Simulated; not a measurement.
# B4Mo4Co4, PBE +U: a self-consistent calculation at fixed positions

Program: an electronic-structure code (development build), plane waves with its own PAW datasets. The cell is disordered. It was generated, and needn't be a real material.

## Input

Lengths are in Å, energies in eV and positions fractional. Keys for the starting density, mixing and convergence are left out.

```yaml
crystal:
  lattice:
    - [4.538432, -0.194594, 0.470115]
    - [0.305008, 4.793568, -0.494231]
    - [-0.004435, -0.094471, 6.258271]
  atoms:
    - { symbol: B, position: [0.65244, 0.331174, 0.65417] }
    - { symbol: B, position: [0.784856, 0.43892, 0.116214] }
    - { symbol: B, position: [0.566347, 0.960208, 0.493029] }
    - { symbol: B, position: [0.311502, 0.19542, 0.75871] }
    - { symbol: Mo, position: [0.997139, 0.74777, 0.477645] }
    - { symbol: Mo, position: [0.486703, 0.005695, 0.11455] }
    - { symbol: Mo, position: [0.386785, 0.717532, 0.749091] }
    - { symbol: Mo, position: [0.283201, 0.508142, 0.116143] }
    - { symbol: Co, position: [0.29849, 0.321861, 0.462325] }
    - { symbol: Co, position: [0.872409, 0.637208, 0.851884] }
    - { symbol: Co, position: [0.949611, 0.128159, 0.260039] }
    - { symbol: Co, position: [0.882347, 0.115744, 0.84516] }
kpoints:
  mp_grid: { grid: [4, 4, 3], shift: [0.0, 0.5, 0.5] }
magnetization:
  spin_polarized: false
scf:
  occupations: { method: cold, width: 0.0106 }
  lower_state_search: "off"
hamiltonian:
  pseudopotentials: { kind: paw }
  xc: pbe
  hubbard:
    projectors: all-electron-ortho-atomic
    sites:
      - { species: Co, l: d, u: 3.24, j: 0.54 }
      - { species: Mo, l: d, u: 2.33, j: 0.68 }
basis:
  ecutwfc: 420
```

## Result

- Free energy: -40930.0424 eV per cell, -3410.8369 eV per atom (its zero depends on the PAW datasets)
- Energy extrapolated to zero smearing: -40930.0424 eV per cell
- Valence electrons: 136
- k-points at the start of the run: 24
- Spin: not polarised

Electrons near each atom are the smooth valence density's integral over a sphere (radii in Å: B 1.15, Mo 1.40, Co 1.39). The spheres may overlap, only waves up to 11 Å⁻¹ are summed, and the values aren't ionic charges.

| Atom | Electrons |
|---|---|
| B 1 | 3.03 |
| B 2 | 2.92 |
| B 3 | 2.93 |
| B 4 | 3.02 |
| Mo 5 | 12.87 |
| Mo 6 | 12.96 |
| Mo 7 | 13.23 |
| Mo 8 | 13.08 |
| Co 9 | 17.46 |
| Co 10 | 17.46 |
| Co 11 | 17.28 |
| Co 12 | 17.27 |

Eigenvalues of the Hubbard occupation matrices (for one spin):

- Mo 5 4d: 0.43 0.45 0.53 0.58 0.63
- Mo 6 4d: 0.44 0.50 0.52 0.54 0.62
- Mo 7 4d: 0.43 0.51 0.54 0.57 0.60
- Mo 8 4d: 0.41 0.49 0.55 0.59 0.60
- Co 9 3d: 0.73 0.76 0.78 0.82 0.88
- Co 10 3d: 0.72 0.76 0.80 0.82 0.86
- Co 11 3d: 0.75 0.78 0.80 0.82 0.82
- Co 12 3d: 0.72 0.75 0.78 0.85 0.87

Long-wave Fourier components of the smooth valence density, as the integral over the cell of the density times exp(-iG·r), in electrons:

| h k l | d, Å | Re | Im |
|---|---|---|---|
| 0 0 1 | 6.181 | 6.09 | 3.39 |
| 0 1 0 | 4.794 | 2.66 | -5.41 |
| 1 0 0 | 4.542 | 17.1 | -4.21 |
| 0 1 -1 | 4.028 | 23.1 | 12.4 |
| 1 0 1 | 3.858 | -14.1 | 17.4 |
| 0 1 1 | 3.587 | -15.2 | -3.05 |
| 1 0 -1 | 3.490 | 13.1 | 14.4 |
| 1 1 0 | 3.334 | 0.98 | 13.9 |
| 1 -1 0 | 3.261 | 8.76 | 17.3 |
| 0 0 2 | 3.091 | -8.51 | 15.5 |
| 1 -1 1 | 3.090 | -5.89 | 3.95 |
| 1 1 -1 | 2.942 | -0.38 | -11.9 |
| 1 1 1 | 2.927 | 9.13 | -10.2 |
| 0 1 -2 | 2.751 | -13.4 | -0.37 |

This state isn't known to be the ground state. Spin polarisation was switched off, and a magnetic state may lie much lower.
